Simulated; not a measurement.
# O6Li7Sb, PBE: a self-consistent calculation at fixed positions

Program: an electronic-structure code (development build), plane waves with its own PAW datasets. The cell is strained, with displaced atoms. It was generated, and needn't be a real material.

## Input

Lengths are in Å, energies in eV and positions fractional. Keys for the starting density, mixing and convergence are left out.

```yaml
crystal:
  lattice:
    - [5.149412, 0.014117, -0.014512]
    - [-2.562481, 4.575095, -0.029526]
    - [-0.02168, -3.094363, 4.872673]
  atoms:
    - { symbol: O, position: [0.399886, 0.197356, 0.250012] }
    - { symbol: O, position: [0.057967, 0.473788, 0.261002] }
    - { symbol: O, position: [0.769762, 0.83025, 0.245922] }
    - { symbol: Li, position: [0.443804, 0.610358, 0.344776] }
    - { symbol: Li, position: [0.723414, 0.173742, 0.312963] }
    - { symbol: Li, position: [0.141356, 0.910699, 0.337487] }
    - { symbol: O, position: [0.886429, 0.521264, 0.731748] }
    - { symbol: O, position: [0.233954, 0.116398, 0.765378] }
    - { symbol: O, position: [0.645549, 0.88185, 0.764644] }
    - { symbol: Li, position: [0.549095, 0.454445, 0.658138] }
    - { symbol: Li, position: [0.208769, 0.7157, 0.647936] }
    - { symbol: Li, position: [0.931099, 0.151941, 0.67637] }
    - { symbol: Li, position: [0.674259, 0.327033, 0.000549] }
    - { symbol: Sb, position: [0.017691, 0.028257, 0.015344] }
kpoints:
  mp_grid: { grid: [4, 5, 4], shift: [0.0, 0.5, 0.5] }
magnetization:
  spin_polarized: false
scf:
  occupations: { method: fermi_dirac }
  lower_state_search: "off"
hamiltonian:
  pseudopotentials: { kind: paw }
  xc: pbe
basis:
  ecutwfc: 420
```

## Result

- Free energy: -11329.8659 eV per cell, -809.2761 eV per atom (its zero depends on the PAW datasets)
- Energy extrapolated to zero smearing: -11329.8659 eV per cell
- Valence electrons: 72
- k-points at the start of the run: 40
- Spin: not polarised

Electrons near each atom are the smooth valence density's integral over a sphere (radii in Å: O 0.95, Li 1.40, Sb 1.40). The spheres may overlap, only waves up to 11 Å⁻¹ are summed, and the values aren't ionic charges.

| Atom | Electrons |
|---|---|
| O 1 | 5.86 |
| O 2 | 5.83 |
| O 3 | 5.76 |
| Li 4 | 4.95 |
| Li 5 | 4.87 |
| Li 6 | 4.80 |
| O 7 | 5.82 |
| O 8 | 5.83 |
| O 9 | 5.83 |
| Li 10 | 5.14 |
| Li 11 | 5.07 |
| Li 12 | 4.78 |
| Li 13 | 3.65 |
| Sb 14 | 14.23 |

Long-wave Fourier components of the smooth valence density, as the integral over the cell of the density times exp(-iG·r), in electrons:

| h k l | d, Å | Re | Im |
|---|---|---|---|
| 0 0 1 | 4.848 | 6.88 | -1.28 |
| 0 1 -1 | 4.390 | 13.5 | -5.04 |
| 1 0 0 | 4.283 | 12.0 | 2.70 |
| 1 -1 0 | 4.277 | 11.7 | -2.60 |
| 0 1 0 | 3.848 | 10.6 | -3.80 |
| 1 0 -1 | 3.848 | 10.6 | 1.12 |
| 1 -1 1 | 3.819 | 11.8 | -2.15 |
| 0 1 -2 | 2.871 | 5.73 | -3.52 |
| 1 -1 -1 | 2.818 | 7.15 | 0.05 |
| 1 0 1 | 2.810 | 5.10 | 1.58 |
| 1 1 -1 | 2.633 | -6.29 | -2.23 |
| 1 -2 1 | 2.621 | -7.83 | -0.48 |
| 2 -1 0 | 2.575 | -7.17 | -0.55 |
| 1 0 -2 | 2.457 | 3.38 | 1.16 |

This state isn't known to be the ground state.
